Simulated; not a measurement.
# S4GeSrLi2, PBE with spin-orbit coupling: a self-consistent calculation at fixed positions

Program: an electronic-structure code (development build), plane waves with its own PAW datasets. The cell is a crystal's, with a point defect. It was generated, and needn't be a real material.

## Input

Lengths are in Å, energies in eV and positions fractional. Keys for the starting density, mixing and convergence are left out.

```yaml
crystal:
  lattice:
    - [-3.266339, 3.275099, 3.757148]
    - [3.185907, -3.405866, 3.799632]
    - [3.288937, 3.428463, -3.867518]
  atoms:
    - { symbol: S, position: [0.506599, 0.526139, 0.025722] }
    - { symbol: S, position: [0.116704, 0.576338, 0.037627] }
    - { symbol: S, position: [0.453179, 0.469219, 0.603015] }
    - { symbol: Ge, position: [0.489559, 0.121573, 0.962022] }
    - { symbol: S, position: [0.844634, 0.799104, 0.358158] }
    - { symbol: Sr, position: [0.036347, 0.035094, 0.038609] }
    - { symbol: Li, position: [0.753634, 0.251539, 0.529159] }
    - { symbol: Li, position: [0.203933, 0.760794, 0.51451] }
kpoints:
  mp_grid: { grid: [4, 4, 4], shift: [0.0, 0.5, 0.5] }
magnetization:
  noncollinear: true
  spin_orbit: true
scf:
  occupations: { method: gaussian, width: 0.03 }
hamiltonian:
  pseudopotentials: { kind: paw_fr }
  xc: pbe
basis:
  ecutwfc: 420
```

## Result

- Free energy: -11860.2184 eV per cell, -1482.5273 eV per atom (its zero depends on the PAW datasets)
- Energy extrapolated to zero smearing: -11860.2175 eV per cell
- Valence electrons: 54
- k-points at the start of the run: 32
- Spin: spinor wavefunctions, with every site's spin moment under 0.01 μB

Electrons near each atom are the smooth valence density's integral over a sphere (radii in Å: S 1.32, Ge 1.40, Sr 1.40, Li 1.40). The spheres may overlap, only waves up to 11 Å⁻¹ are summed, and the values aren't ionic charges.

| Atom | Electrons |
|---|---|
| S 1 | 5.74 |
| S 2 | 5.26 |
| S 3 | 5.27 |
| Ge 4 | 13.00 |
| S 5 | 5.71 |
| Sr 6 | 8.10 |
| Li 7 | 2.64 |
| Li 8 | 3.33 |

Long-wave Fourier components of the smooth valence density, as its integral over the cell times exp(-iG·r), in electrons:

| h k l | d, Å | Re | Im |
|---|---|---|---|
| 0 1 -1 | 5.098 | 3.46 | -7.24 |
| 1 0 -1 | 4.967 | -7.22 | 2.66 |
| 1 0 0 | 4.931 | -7.04 | -2.83 |
| 0 1 0 | 4.865 | 4.46 | -3.72 |
| 0 0 1 | 4.670 | 15.7 | -0.65 |
| 1 -1 0 | 4.641 | 2.66 | -8.77 |
| 1 1 -1 | 3.776 | -5.81 | 2.72 |
| 1 -1 1 | 3.350 | -1.17 | -8.99 |
| 1 -1 -1 | 3.237 | -3.59 | -1.73 |
| 1 1 -2 | 2.994 | 6.72 | 16.3 |
| 0 2 -1 | 2.941 | 9.41 | -16.9 |
| 2 0 -1 | 2.917 | 18.2 | -7.32 |
| 1 1 0 | 2.883 | 2.39 | 9.39 |
| 0 1 -2 | 2.813 | 4.92 | -11.5 |

This state isn't known to be the ground state.
